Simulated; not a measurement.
# Cs4O8Na2P2, a composed functional: a self-consistent calculation at fixed positions

Program: an electronic-structure code (development build), plane waves with its own PAW datasets. The cell is a known structure type with other elements put in, at an estimated volume. It was generated, and needn't be a real material.

## Input

Lengths are in Å, energies in eV and positions fractional. Keys for the starting density, mixing and convergence are left out.

```yaml
crystal:
  lattice:
    - [8.134454, 0.0, 0.0]
    - [0.0, 6.052427, 0.0]
    - [-0.205686, 0.0, 5.949584]
  atoms:
    - { symbol: Cs, position: [0.504, 0.75, 0.2973] }
    - { symbol: Cs, position: [0.496, 0.25, 0.7027] }
    - { symbol: O, position: [0.1692, 0.75, 0.0401] }
    - { symbol: O, position: [0.8308, 0.25, 0.9599] }
    - { symbol: Cs, position: [0.1905, 0.25, 0.1673] }
    - { symbol: Cs, position: [0.8095, 0.75, 0.8327] }
    - { symbol: Na, position: [0.0186, 0.75, 0.3542] }
    - { symbol: Na, position: [0.9814, 0.25, 0.6458] }
    - { symbol: O, position: [0.1693, 0.53, 0.6414] }
    - { symbol: O, position: [0.8307, 0.03, 0.3586] }
    - { symbol: O, position: [0.8307, 0.47, 0.3586] }
    - { symbol: O, position: [0.1693, 0.97, 0.6414] }
    - { symbol: O, position: [0.4426, 0.75, 0.7969] }
    - { symbol: O, position: [0.5574, 0.25, 0.2031] }
    - { symbol: P, position: [0.2398, 0.75, 0.7843] }
    - { symbol: P, position: [0.7602, 0.25, 0.2157] }
kpoints:
  mp_grid: { grid: [3, 3, 3], shift: [0.5, 0.0, 0.5] }
magnetization:
  spin_polarized: false
scf:
  occupations: { method: fermi_dirac }
  lower_state_search: "off"
hamiltonian:
  pseudopotentials: { kind: paw }
  xc: { exchange: rpbe, correlation: none }
basis:
  ecutwfc: 420
```

## Result

- Free energy: -31345.0202 eV per cell, -1959.0638 eV per atom (its zero depends on the PAW datasets)
- Energy extrapolated to zero smearing: -31345.0202 eV per cell
- Valence electrons: 112
- k-points at the start of the run: 10
- Spin: not polarised

Electrons near each atom are the smooth valence density's integral over a sphere (radii in Å: Cs 1.40, O 0.95, Na 1.40, P 1.39). The spheres may overlap, only waves up to 11 Å⁻¹ are summed, and the values aren't ionic charges.

| Atom | Electrons |
|---|---|
| Cs 1 | 6.73 |
| Cs 2 | 6.73 |
| O 3 | 5.77 |
| O 4 | 5.77 |
| Cs 5 | 6.72 |
| Cs 6 | 6.72 |
| Na 7 | 8.44 |
| Na 8 | 8.44 |
| O 9 | 5.75 |
| O 10 | 5.75 |
| O 11 | 5.75 |
| O 12 | 5.75 |
| O 13 | 5.76 |
| O 14 | 5.76 |
| P 15 | 7.61 |
| P 16 | 7.61 |

Long-wave Fourier components of the smooth valence density, as its integral over the cell times exp(-iG·r), in electrons:

| h k l | d, Å | Re | Im |
|---|---|---|---|
| 1 0 0 | 8.130 | 13.9 | 0.00 |
| 0 0 1 | 5.950 | -5.71 | 0.00 |
| 1 0 -1 | 4.882 | -20.5 | 0.00 |
| 1 1 0 | 4.855 | 14.3 | 0.00 |
| 1 -1 0 | 4.855 | -14.3 | 0.00 |
| 1 0 1 | 4.724 | 3.46 | 0.00 |
| 0 1 1 | 4.243 | -2.97 | 0.00 |
| 0 1 -1 | 4.243 | 2.97 | 0.00 |
| 2 0 0 | 4.065 | 3.30 | 0.00 |
| 1 1 -1 | 3.800 | -5.35 | 0.00 |
| 1 -1 -1 | 3.800 | 5.35 | 0.00 |
| 1 1 1 | 3.724 | 12.8 | 0.00 |
| 1 -1 1 | 3.724 | -12.8 | 0.00 |
| 2 0 -1 | 3.412 | -8.09 | 0.00 |

This state isn't known to be the ground state.
